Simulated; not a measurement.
# Ge2Pd2Sm2, PBE: a self-consistent calculation at fixed positions

Program: an electronic-structure code (development build), plane waves with its own PAW datasets. The cell is a known structure type with other elements put in, at an estimated volume. It was generated, and needn't be a real material.

## Input

Lengths are in Å, energies in eV and positions fractional. Keys for the starting density, mixing and convergence are left out.

```yaml
crystal:
  lattice:
    - [2.16816327, 3.75536606, 0.0]
    - [-2.16816327, 3.75536606, 0.0]
    - [0.0, 0.0, 7.1865007]
  atoms:
    - { symbol: Ge, position: [0.3333, 0.3334, 0.825], spin: 0.0 }
    - { symbol: Ge, position: [0.6666, 0.6667, 0.325], spin: 0.0 }
    - { symbol: Pd, position: [0.3333, 0.3334, 0.25], spin: 1.0 }
    - { symbol: Pd, position: [0.6666, 0.6667, 0.75], spin: -1.0 }
    - { symbol: Sm, position: [0.0, 0.0, 0.0341], spin: 5.0 }
    - { symbol: Sm, position: [0.0, 0.0, 0.5341], spin: -5.0 }
kpoints:
  mp_grid: { grid: [5, 5, 3], shift: [0.0, 0.0, 0.5] }
magnetization:
  spin_polarized: true
scf:
  occupations: { method: fermi_dirac, width: 0.0625 }
hamiltonian:
  pseudopotentials: { kind: paw }
  xc: pbe
basis:
  ecutwfc: 420
```

## Result

- Free energy: -39028.9205 eV per cell, -6504.8201 eV per atom (its zero depends on the PAW datasets)
- Energy extrapolated to zero smearing: -39028.8220 eV per cell
- Valence electrons: 96
- k-points at the start of the run: 38
- Spin: collinear
- Total spin moment of the cell: about 0.0 μB

Electrons near each atom are the smooth valence density's integral over a sphere (radii in Å: Ge 1.40, Pd 1.40, Sm 1.40). The spheres may overlap, only waves up to 11 Å⁻¹ are summed, and the values aren't ionic charges. The spin moments are the program's own, from other spheres that don't overlap.

| Atom | Electrons | Spin moment, μB |
|---|---|---|
| Ge 1 | 13.11 | 0.00 |
| Ge 2 | 13.11 | 0.00 |
| Pd 3 | 17.51 | 0.00 |
| Pd 4 | 17.51 | 0.00 |
| Sm 5 | 13.82 | 5.42 |
| Sm 6 | 13.82 | -5.42 |

Long-wave Fourier components of the smooth valence density, as the integral over the cell of the density times exp(-iG·r), in electrons:

| h k l | d, Å | Re | Im |
|---|---|---|---|
| 0 1 0 | 3.755 | -3.38 | 0.01 |
| 1 0 0 | 3.755 | -3.38 | -0.01 |
| 1 1 0 | 3.755 | -3.37 | 0.00 |
| 0 0 2 | 3.593 | -20.3 | 8.80 |
| 0 1 1 | 3.328 | -5.98 | -8.08 |
| 0 1 -1 | 3.328 | 5.97 | -8.08 |
| 1 0 1 | 3.328 | -5.97 | -8.08 |
| 1 0 -1 | 3.328 | 5.98 | -8.08 |
| 1 1 1 | 3.328 | 5.98 | 8.08 |
| 1 1 -1 | 3.328 | -5.98 | 8.08 |
| 0 1 2 | 2.596 | 29.0 | -13.4 |
| 0 1 -2 | 2.596 | 29.0 | 13.4 |
| 1 0 2 | 2.596 | 29.0 | -13.4 |
| 1 0 -2 | 2.596 | 29.0 | 13.4 |

This state isn't known to be the ground state. An open f shell has many self-consistent states, and a run often ends in a higher one.
